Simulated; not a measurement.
# Cu2Te4Ga2, PBE: a self-consistent calculation at fixed positions

Program: an electronic-structure code (development build), plane waves with its own PAW datasets. The cell is strained, with displaced atoms. It was generated, and needn't be a real material.

## Input

Lengths are in Å, energies in eV and positions fractional. Keys for the starting density, mixing and convergence are left out.

```yaml
crystal:
  lattice:
    - [-0.033514, 5.864298, 0.10112]
    - [5.884272, -0.033514, 0.056089]
    - [2.869655, 2.814929, -5.799716]
  atoms:
    - { symbol: Cu, position: [0.035202, 0.972476, 0.997521] }
    - { symbol: Cu, position: [0.76089, 0.202916, 0.511837] }
    - { symbol: Te, position: [0.355601, 0.353873, 0.741144] }
    - { symbol: Te, position: [0.652651, 0.130574, 0.258617] }
    - { symbol: Te, position: [0.967136, 0.89819, 0.682276] }
    - { symbol: Te, position: [0.1189, 0.581821, 0.232634] }
    - { symbol: Ga, position: [0.505853, 0.454531, 0.017896] }
    - { symbol: Ga, position: [0.27261, 0.722212, 0.528084] }
kpoints:
  mp_grid: { grid: [4, 4, 3], shift: [0.0, 0.0, 0.5] }
magnetization:
  spin_polarized: false
scf:
  occupations: { method: fermi_dirac }
  lower_state_search: "off"
hamiltonian:
  pseudopotentials: { kind: paw }
  xc: pbe
basis:
  ecutwfc: 420
```

## Result

- Free energy: -48734.9431 eV per cell, -6091.8679 eV per atom (its zero depends on the PAW datasets)
- Energy extrapolated to zero smearing: -48734.9384 eV per cell
- Valence electrons: 128
- k-points at the start of the run: 26
- Spin: not polarised

Electrons near each atom are the smooth valence density's integral over a sphere (radii in Å: Cu 1.40, Te 1.40, Ga 1.40). The spheres may overlap, only waves up to 11 Å⁻¹ are summed, and the values aren't ionic charges.

| Atom | Electrons |
|---|---|
| Cu 1 | 18.70 |
| Cu 2 | 18.92 |
| Te 3 | 14.37 |
| Te 4 | 14.34 |
| Te 5 | 14.43 |
| Te 6 | 14.28 |
| Ga 7 | 12.13 |
| Ga 8 | 12.57 |

Long-wave Fourier components of the smooth valence density, as the integral over the cell of the density times exp(-iG·r), in electrons:

| h k l | d, Å | Re | Im |
|---|---|---|---|
| 0 0 1 | 5.875 | -5.46 | 1.15 |
| 1 0 0 | 5.319 | 12.1 | -3.14 |
| 0 1 0 | 5.302 | 9.39 | -11.3 |
| 0 1 1 | 5.220 | -3.43 | 9.51 |
| 1 0 1 | 5.174 | 13.1 | -8.74 |
| 1 -1 0 | 4.177 | -0.88 | -1.25 |
| 1 1 1 | 4.128 | -0.15 | 1.46 |
| 1 1 0 | 3.439 | 52.8 | 43.7 |
| 1 -1 -1 | 3.422 | 34.8 | -51.4 |
| 1 -1 1 | 3.387 | 48.3 | 20.5 |
| 1 1 2 | 3.319 | 55.9 | -39.9 |
| 1 0 -1 | 3.310 | -5.10 | -12.9 |
| 0 1 -1 | 3.290 | -0.35 | -0.24 |
| 0 1 2 | 3.232 | 17.2 | 0.50 |

This state isn't known to be the ground state.
